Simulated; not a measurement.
# Tl3AsS3, PBE: a self-consistent calculation at fixed positions

Program: an electronic-structure code (development build), plane waves with its own PAW datasets. The cell is disordered. It was generated, and needn't be a real material.

## Input

Lengths are in Å, energies in eV and positions fractional. Keys for the starting density, mixing and convergence are left out.

```yaml
crystal:
  lattice:
    - [6.499506, 0.308926, 0.062495]
    - [0.58965, 4.736805, -1.111296]
    - [-0.137303, 0.856076, 5.938964]
  atoms:
    - { symbol: Tl, position: [0.008295, 0.298345, 0.697985] }
    - { symbol: Tl, position: [0.202291, 0.232586, 0.196945] }
    - { symbol: Tl, position: [0.862351, 0.80829, 0.377988] }
    - { symbol: As, position: [0.502509, 0.249787, 0.649261] }
    - { symbol: S, position: [0.662177, 0.649568, 0.953845] }
    - { symbol: S, position: [0.421008, 0.698806, 0.36676] }
    - { symbol: S, position: [0.25024, 0.699545, 0.915717] }
kpoints:
  mp_grid: { grid: [3, 4, 3], shift: [0.0, 0.0, 0.5] }
magnetization:
  spin_polarized: false
scf:
  occupations: { method: fermi_dirac }
  lower_state_search: "off"
hamiltonian:
  pseudopotentials: { kind: paw }
  xc: pbe
basis:
  ecutwfc: 420
```

## Result

- Free energy: -41892.2968 eV per cell, -5984.6138 eV per atom (its zero depends on the PAW datasets)
- Energy extrapolated to zero smearing: -41892.2179 eV per cell
- Valence electrons: 72
- k-points at the start of the run: 19
- Spin: not polarised

Electrons near each atom are the smooth valence density's integral over a sphere (radii in Å: Tl 1.40, As 1.40, S 1.32). The spheres may overlap, only waves up to 11 Å⁻¹ are summed, and the values aren't ionic charges.

| Atom | Electrons |
|---|---|
| Tl 1 | 11.22 |
| Tl 2 | 11.21 |
| Tl 3 | 11.19 |
| As 4 | 13.52 |
| S 5 | 5.01 |
| S 6 | 5.03 |
| S 7 | 5.05 |

Long-wave Fourier components of the smooth valence density, as its integral over the cell times exp(-iG·r), in electrons:

| h k l | d, Å | Re | Im |
|---|---|---|---|
| 1 0 0 | 6.419 | 0.92 | -5.66 |
| 0 0 1 | 5.978 | -9.93 | 3.51 |
| 0 1 0 | 4.815 | -3.66 | -10.6 |
| 1 0 1 | 4.393 | -2.55 | -12.5 |
| 1 0 -1 | 4.357 | 4.63 | -1.16 |
| 1 1 0 | 4.196 | -10.5 | 2.56 |
| 0 1 -1 | 3.925 | -18.0 | 10.1 |
| 0 1 1 | 3.596 | 10.7 | -1.26 |
| 1 -1 0 | 3.580 | 13.0 | -0.27 |
| 1 1 -1 | 3.558 | 2.14 | -17.2 |
| 1 1 1 | 3.323 | -0.27 | -4.05 |
| 2 0 0 | 3.209 | 7.64 | 1.68 |
| 1 -1 1 | 3.173 | 1.64 | -8.96 |
| 0 0 2 | 2.989 | -10.4 | -4.87 |

This state isn't known to be the ground state.
